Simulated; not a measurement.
# N2, PBE: a self-consistent calculation at fixed positions

Program: an electronic-structure code (development build), plane waves with its own PAW datasets. The system is an isolated atom, molecule or cluster in a periodic box.

## Input

Lengths are in Å, energies in eV and positions fractional. Keys for the starting density, mixing and convergence are left out.

```yaml
crystal:
  lattice:
    - [10.05883, 0.0, 0.0]
    - [0.0, 5.830744, 0.0]
    - [0.0, 0.0, 6.782422]
  atoms:
    - { symbol: "N", position: [0.242478, 0.842798, 0.432905] }
    - { symbol: "N", position: [0.39479, 0.820769, 0.422308] }
kpoints:
  mp_grid: { grid: [1, 1, 1], shift: [0.0, 0.0, 0.0] }
magnetization:
  spin_polarized: false
scf:
  occupations: { method: fermi_dirac }
  lower_state_search: "off"
hamiltonian:
  pseudopotentials: { kind: paw }
  xc: pbe
basis:
  ecutwfc: 420
```

## Result

- Free energy: -762.6288 eV per cell, -381.3144 eV per atom (its zero depends on the PAW datasets)
- Energy extrapolated to zero smearing: -762.6288 eV per cell
- Valence electrons: 10
- k-points at the start of the run: 1
- Spin: not polarised

Electrons near each atom are the smooth valence density's integral over a sphere (radii in Å: N 1.02). The spheres may overlap, only waves up to 11 Å⁻¹ are summed, and the values aren't ionic charges.

| Atom | Electrons |
|---|---|
| N 1 | 4.35 |
| N 2 | 4.35 |

Long-wave Fourier components of the smooth valence density, as its integral over the cell times exp(-iG·r), in electrons:

| h k l | d, Å | Re | Im |
|---|---|---|---|
| 1 0 0 | 10.059 | -3.54 | -7.70 |
| 0 0 1 | 6.782 | -8.14 | -3.98 |
| 0 1 0 | 5.831 | 4.30 | 7.63 |
| 1 0 1 | 5.623 | -0.18 | 7.83 |
| 1 0 -1 | 5.623 | 5.86 | 4.78 |
| 1 1 0 | 5.045 | 4.51 | -6.25 |
| 1 -1 0 | 5.045 | -7.14 | -0.59 |
| 2 0 0 | 5.029 | -3.13 | 3.66 |
| 0 1 1 | 4.421 | -0.47 | -7.94 |
| 0 1 -1 | 4.421 | -6.59 | -4.53 |
| 1 1 1 | 4.048 | -6.29 | 3.36 |
| 1 1 -1 | 4.048 | -1.18 | 6.83 |
| 1 -1 1 | 4.048 | 5.73 | 3.41 |
| 1 -1 -1 | 4.048 | 5.96 | -2.33 |

This state isn't known to be the ground state.
